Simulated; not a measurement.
# SnSe4Cu2Zn, a composed functional: a self-consistent calculation at fixed positions

Program: an electronic-structure code (development build), plane waves with its own PAW datasets. The cell matches entry 1531983 of the Crystallography Open Database, at 1.044 times its volume per atom.

## Input

Lengths are in Å, energies in eV and positions fractional. Keys for the starting density, mixing and convergence are left out.

```yaml
crystal:
  lattice:
    - [0.0, 5.769754, 0.0]
    - [5.769754, 0.0, 0.0]
    - [2.884877, 2.884877, -5.750177]
  atoms:
    - { symbol: Sn, position: [0.5, 0.5, 0.0] }
    - { symbol: Se, position: [0.6301, 0.6301, 0.2572] }
    - { symbol: Se, position: [0.3699, 0.8873, 0.7428] }
    - { symbol: Se, position: [0.1127, 0.1127, 0.2572] }
    - { symbol: Se, position: [0.8873, 0.3699, 0.7428] }
    - { symbol: Cu, position: [0.75, 0.25, 0.5] }
    - { symbol: Cu, position: [0.25, 0.75, 0.5] }
    - { symbol: Zn, position: [0.0, 0.0, 0.0] }
kpoints:
  mp_grid: { grid: [2, 2, 2], shift: [0, 0, 0] }
magnetization:
  spin_polarized: false
scf:
  occupations: { method: fermi_dirac, width: 0.1369 }
hamiltonian:
  pseudopotentials: { kind: paw }
  xc:
    exchange: hjs_pbesol
    correlation: pbesol
    exx: { coeff: 0.23, omega: 0.167 }
basis:
  ecutwfc: 420
```

## Result

The hybrid ran on the mesh above. Its free energy and density were then corrected to a 4×4×3 mesh, by adding the change that a PBEsol run showed between the two meshes.

- Free energy: -44210.5044 eV per cell, -5526.3131 eV per atom (its zero depends on the PAW datasets)
- Valence electrons: 128
- k-points at the start of the run: 4
- Spin: not polarised

Electrons near each atom are the smooth valence density's integral over a sphere (radii in Å: Sn 1.40, Se 1.40, Cu 1.40, Zn 1.40). The spheres may overlap, only waves up to 11 Å⁻¹ are summed, and the values aren't ionic charges.

| Atom | Electrons |
|---|---|
| Sn 1 | 12.18 |
| Se 2 | 15.09 |
| Se 3 | 15.09 |
| Se 4 | 15.09 |
| Se 5 | 15.09 |
| Cu 6 | 18.52 |
| Cu 7 | 18.52 |
| Zn 8 | 11.27 |

Long-wave Fourier components of the smooth valence density, as its integral over the cell times exp(-iG·r), in electrons:

| h k l | d, Å | Re | Im |
|---|---|---|---|
| 0 0 1 | 5.750 | -15.4 | 0.00 |
| 0 1 0 | 5.157 | 1.30 | 0.00 |
| 0 1 1 | 5.157 | 1.30 | 0.00 |
| 1 0 0 | 5.157 | 1.30 | 0.00 |
| 1 0 1 | 5.157 | 1.30 | 0.00 |
| 1 1 1 | 4.080 | -13.1 | 0.00 |
| 1 -1 0 | 4.080 | -13.1 | 0.00 |
| 1 1 0 | 3.327 | 48.2 | -46.2 |
| 1 1 2 | 3.327 | 48.2 | 46.2 |
| 1 -1 1 | 3.327 | 48.2 | -46.2 |
| 1 -1 -1 | 3.327 | 48.2 | 46.2 |
| 0 1 2 | 3.193 | -1.57 | 0.00 |
| 0 1 -1 | 3.193 | -1.57 | 0.00 |
| 1 0 2 | 3.193 | -1.57 | 0.00 |

This state isn't known to be the ground state.
